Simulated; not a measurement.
# Tl4Ca2O8, a composed functional: a self-consistent calculation at fixed positions

Program: an electronic-structure code (development build), plane waves with its own PAW datasets. The cell matches entry 1000379 of the Crystallography Open Database, at 1.044 times its volume per atom.

## Input

Lengths are in Å, energies in eV and positions fractional. Keys for the starting density, mixing and convergence are left out.

```yaml
crystal:
  lattice:
    - [3.374052, 0.0, 0.0]
    - [1.687026, -5.59146, 0.0]
    - [0.0, 0.0, -10.631993]
  atoms:
    - { symbol: Tl, position: [0.3652, 0.2696, 0.9275] }
    - { symbol: Tl, position: [0.6348, 0.7304, 0.4275] }
    - { symbol: Tl, position: [0.6348, 0.7304, 0.0725] }
    - { symbol: Tl, position: [0.3652, 0.2696, 0.5725] }
    - { symbol: Ca, position: [0.1076, 0.7848, 0.75] }
    - { symbol: Ca, position: [0.8924, 0.2152, 0.25] }
    - { symbol: O, position: [0.287, 0.426, 0.372] }
    - { symbol: O, position: [0.713, 0.574, 0.872] }
    - { symbol: O, position: [0.713, 0.574, 0.628] }
    - { symbol: O, position: [0.287, 0.426, 0.128] }
    - { symbol: O, position: [0.0, 0.0, 0.0] }
    - { symbol: O, position: [0.0, 0.0, 0.5] }
    - { symbol: O, position: [0.461, 0.078, 0.75] }
    - { symbol: O, position: [0.539, 0.922, 0.25] }
kpoints:
  mp_grid: { grid: [6, 3, 2], shift: [0.0, 0.0, 0.0] }
magnetization:
  spin_polarized: false
scf:
  occupations: { method: fermi_dirac }
  lower_state_search: "off"
hamiltonian:
  pseudopotentials: { kind: paw }
  xc: { exchange: { slater: 0.49, rpbe: 0.51 }, correlation: lda }
basis:
  ecutwfc: 420
```

## Result

- Free energy: -53564.7758 eV per cell, -3826.0554 eV per atom (its zero depends on the PAW datasets)
- Energy extrapolated to zero smearing: -53564.7632 eV per cell
- Valence electrons: 120
- k-points at the start of the run: 20
- Spin: not polarised

Electrons near each atom are the smooth valence density's integral over a sphere (radii in Å: Tl 1.40, Ca 1.40, O 0.95). The spheres may overlap, only waves up to 11 Å⁻¹ are summed, and the values aren't ionic charges.

| Atom | Electrons |
|---|---|
| Tl 1 | 11.24 |
| Tl 2 | 11.24 |
| Tl 3 | 11.24 |
| Tl 4 | 11.24 |
| Ca 5 | 8.56 |
| Ca 6 | 8.56 |
| O 7 | 5.55 |
| O 8 | 5.55 |
| O 9 | 5.55 |
| O 10 | 5.55 |
| O 11 | 5.56 |
| O 12 | 5.56 |
| O 13 | 5.63 |
| O 14 | 5.63 |

Long-wave Fourier components of the smooth valence density, as its integral over the cell times exp(-iG·r), in electrons:

| h k l | d, Å | Re | Im |
|---|---|---|---|
| 0 1 0 | 5.591 | -0.54 | 0.00 |
| 0 0 2 | 5.316 | 8.36 | 0.00 |
| 0 1 1 | 4.949 | 0.33 | 0.00 |
| 0 1 -1 | 4.949 | -0.33 | 0.00 |
| 0 1 2 | 3.853 | -3.69 | 0.00 |
| 0 1 -2 | 3.853 | -3.69 | 0.00 |
| 1 0 0 | 3.230 | -14.3 | 0.00 |
| 1 1 0 | 3.230 | -14.3 | 0.00 |
| 1 0 1 | 3.091 | 5.90 | 0.00 |
| 1 0 -1 | 3.091 | -5.90 | 0.00 |
| 1 1 1 | 3.091 | -5.90 | 0.00 |
| 1 1 -1 | 3.091 | 5.90 | 0.00 |
| 0 1 3 | 2.993 | 28.1 | 0.00 |
| 0 1 -3 | 2.993 | -28.1 | 0.00 |

This state isn't known to be the ground state.
